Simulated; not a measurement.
# PdAg2Br6, a composed functional: a self-consistent calculation at fixed positions

Program: an electronic-structure code (development build), plane waves with its own PAW datasets. The cell is a known structure type with other elements put in, at an estimated volume. It was generated, and needn't be a real material.

## Input

Lengths are in Å, energies in eV and positions fractional. Keys for the starting density, mixing and convergence are left out.

```yaml
crystal:
  lattice:
    - [0.0, 4.757591, 4.757591]
    - [4.757591, 0.0, 4.757591]
    - [4.757591, 4.757591, 0.0]
  atoms:
    - { symbol: Pd, position: [0.0, 0.0, 0.0] }
    - { symbol: Ag, position: [0.25, 0.25, 0.25] }
    - { symbol: Ag, position: [0.75, 0.75, 0.75] }
    - { symbol: Br, position: [0.75, 0.25, 0.25] }
    - { symbol: Br, position: [0.25, 0.75, 0.25] }
    - { symbol: Br, position: [0.25, 0.75, 0.75] }
    - { symbol: Br, position: [0.75, 0.25, 0.75] }
    - { symbol: Br, position: [0.25, 0.25, 0.75] }
    - { symbol: Br, position: [0.75, 0.75, 0.25] }
kpoints:
  mp_grid: { grid: [4, 4, 4], shift: [0.0, 0.0, 0.0] }
magnetization:
  spin_polarized: false
scf:
  occupations: { method: methfessel_paxton, width: 0.0224 }
  lower_state_search: "off"
hamiltonian:
  pseudopotentials: { kind: paw }
  xc: { exchange: { pbe: 0.71, rpbe: 0.29 }, correlation: pbesol }
total_charge: 2
basis:
  ecutwfc: 420
```

## Result

- Free energy: -38950.3780 eV per cell, -4327.8198 eV per atom (its zero depends on the PAW datasets)
- Energy extrapolated to zero smearing: -38950.3778 eV per cell
- Valence electrons: 96
- k-points at the start of the run: 8
- Spin: not polarised

Electrons near each atom are the smooth valence density's integral over a sphere (radii in Å: Pd 1.40, Ag 1.40, Br 1.40). The spheres may overlap, only waves up to 11 Å⁻¹ are summed, and the values aren't ionic charges.

| Atom | Electrons |
|---|---|
| Pd 1 | 17.66 |
| Ag 2 | 17.60 |
| Ag 3 | 17.60 |
| Br 4 | 5.93 |
| Br 5 | 5.93 |
| Br 6 | 5.93 |
| Br 7 | 5.93 |
| Br 8 | 5.93 |
| Br 9 | 5.93 |

Long-wave Fourier components of the smooth valence density, as its integral over the cell times exp(-iG·r), in electrons:

| h k l | d, Å | Re | Im |
|---|---|---|---|
| 0 0 1 | 5.494 | 15.5 | 0.00 |
| 0 1 0 | 5.494 | 15.5 | 0.00 |
| 1 0 0 | 5.494 | 15.5 | 0.00 |
| 1 1 1 | 5.494 | 15.5 | 0.00 |
| 0 1 1 | 4.758 | -7.33 | 0.00 |
| 1 0 1 | 4.758 | -7.33 | 0.00 |
| 1 1 0 | 4.758 | -7.33 | 0.00 |
| 0 1 -1 | 3.364 | 32.8 | 0.00 |
| 1 0 -1 | 3.364 | 32.8 | 0.00 |
| 1 1 2 | 3.364 | 32.8 | 0.00 |
| 1 2 1 | 3.364 | 32.8 | 0.00 |
| 1 -1 0 | 3.364 | 32.8 | 0.00 |
| 2 1 1 | 3.364 | 32.8 | 0.00 |
| 0 1 2 | 2.869 | 11.2 | 0.00 |

This state isn't known to be the ground state.
